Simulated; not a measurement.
# Cd2Sr2NiF6Pt, PBE +U: a self-consistent calculation at fixed positions

Program: an electronic-structure code (development build), plane waves with its own PAW datasets. The cell is a stack of two films. It was generated, and needn't be a real material.

## Input

Lengths are in Å, energies in eV and positions fractional. Keys for the starting density, mixing and convergence are left out.

```yaml
crystal:
  lattice:
    - [4.757168, -0.03389, 0.032378]
    - [-0.032299, 4.469201, 0.033259]
    - [0.07971, 0.085908, 11.945099]
  atoms:
    - { symbol: Cd, position: [0.741767, 0.83614, 0.208447] }
    - { symbol: Cd, position: [0.744765, 0.830206, 0.485066] }
    - { symbol: Sr, position: [0.246552, 0.328113, 0.07065] }
    - { symbol: Sr, position: [0.223159, 0.328362, 0.341029] }
    - { symbol: Ni, position: [0.167534, 0.769045, 0.718312] }
    - { symbol: F, position: [0.367991, 0.431581, 0.667592] }
    - { symbol: F, position: [0.621881, 0.391195, 0.896835] }
    - { symbol: F, position: [0.487265, 0.94195, 0.762862] }
    - { symbol: F, position: [0.971749, 0.062104, 0.762524] }
    - { symbol: F, position: [0.146109, 0.626688, 0.913001] }
    - { symbol: F, position: [0.87723, 0.559456, 0.66831] }
    - { symbol: Pt, position: [0.676596, 0.251346, 0.714198] }
kpoints:
  mp_grid: { grid: [4, 4, 2], shift: [0.0, 0.5, 0.5] }
magnetization:
  spin_polarized: true
scf:
  occupations: { method: fermi_dirac }
hamiltonian:
  pseudopotentials: { kind: paw }
  xc: pbe
  hubbard:
    projectors: all-electron-ortho-atomic
    sites: [{ species: Ni, l: d, u_eff: 5.62 }]
basis:
  ecutwfc: 420
```

## Result

- Free energy: -46801.6525 eV per cell, -3900.1377 eV per atom (its zero depends on the PAW datasets)
- Energy extrapolated to zero smearing: -46801.5876 eV per cell
- Valence electrons: 138
- k-points at the start of the run: 16
- Spin: collinear
- Total spin moment of the cell: about 1.9 μB

Electrons near each atom are the smooth valence density's integral over a sphere (radii in Å: Cd 1.40, Sr 1.40, Ni 1.38, F 0.96, Pt 1.40). The spheres may overlap, only waves up to 11 Å⁻¹ are summed, and the values aren't ionic charges. The spin moments are the program's own, from other spheres that don't overlap.

| Atom | Electrons | Spin moment, μB |
|---|---|---|
| Cd 1 | 18.68 | 0.00 |
| Cd 2 | 18.60 | 0.00 |
| Sr 3 | 7.98 | 0.00 |
| Sr 4 | 7.97 | -0.01 |
| Ni 5 | 18.84 | 1.55 |
| F 6 | 6.91 | 0.03 |
| F 7 | 6.62 | 0.01 |
| F 8 | 6.99 | 0.03 |
| F 9 | 7.01 | 0.04 |
| F 10 | 6.64 | 0.03 |
| F 11 | 7.00 | 0.03 |
| Pt 12 | 19.07 | 0.03 |

Eigenvalues of the Hubbard occupation matrices (spin up; spin down):

- Ni 5 3d: 0.98 0.99 1.00 1.00 1.00; 0.10 0.18 0.99 0.99 1.00

Long-wave Fourier components of the smooth valence density, as its integral over the cell times exp(-iG·r), in electrons:

| h k l | d, Å | Re | Im |
|---|---|---|---|
| 0 0 1 | 11.943 | -12.4 | 35.3 |
| 0 0 2 | 5.972 | -40.3 | -14.2 |
| 1 0 0 | 4.756 | 0.66 | 19.1 |
| 0 1 0 | 4.468 | 2.61 | 18.4 |
| 1 0 1 | 4.440 | 8.95 | -14.6 |
| 1 0 -1 | 4.398 | -10.4 | -15.9 |
| 0 1 1 | 4.206 | -1.70 | -18.5 |
| 0 1 -1 | 4.165 | -14.8 | -4.48 |
| 0 0 3 | 3.981 | 4.40 | -22.1 |
| 1 0 2 | 3.745 | 4.02 | 0.10 |
| 1 0 -2 | 3.696 | -6.60 | 1.01 |
| 0 1 2 | 3.603 | -6.08 | -0.91 |
| 0 1 -2 | 3.553 | -14.2 | 0.47 |
| 1 -1 0 | 3.281 | 8.02 | 4.00 |

This state isn't known to be the ground state.
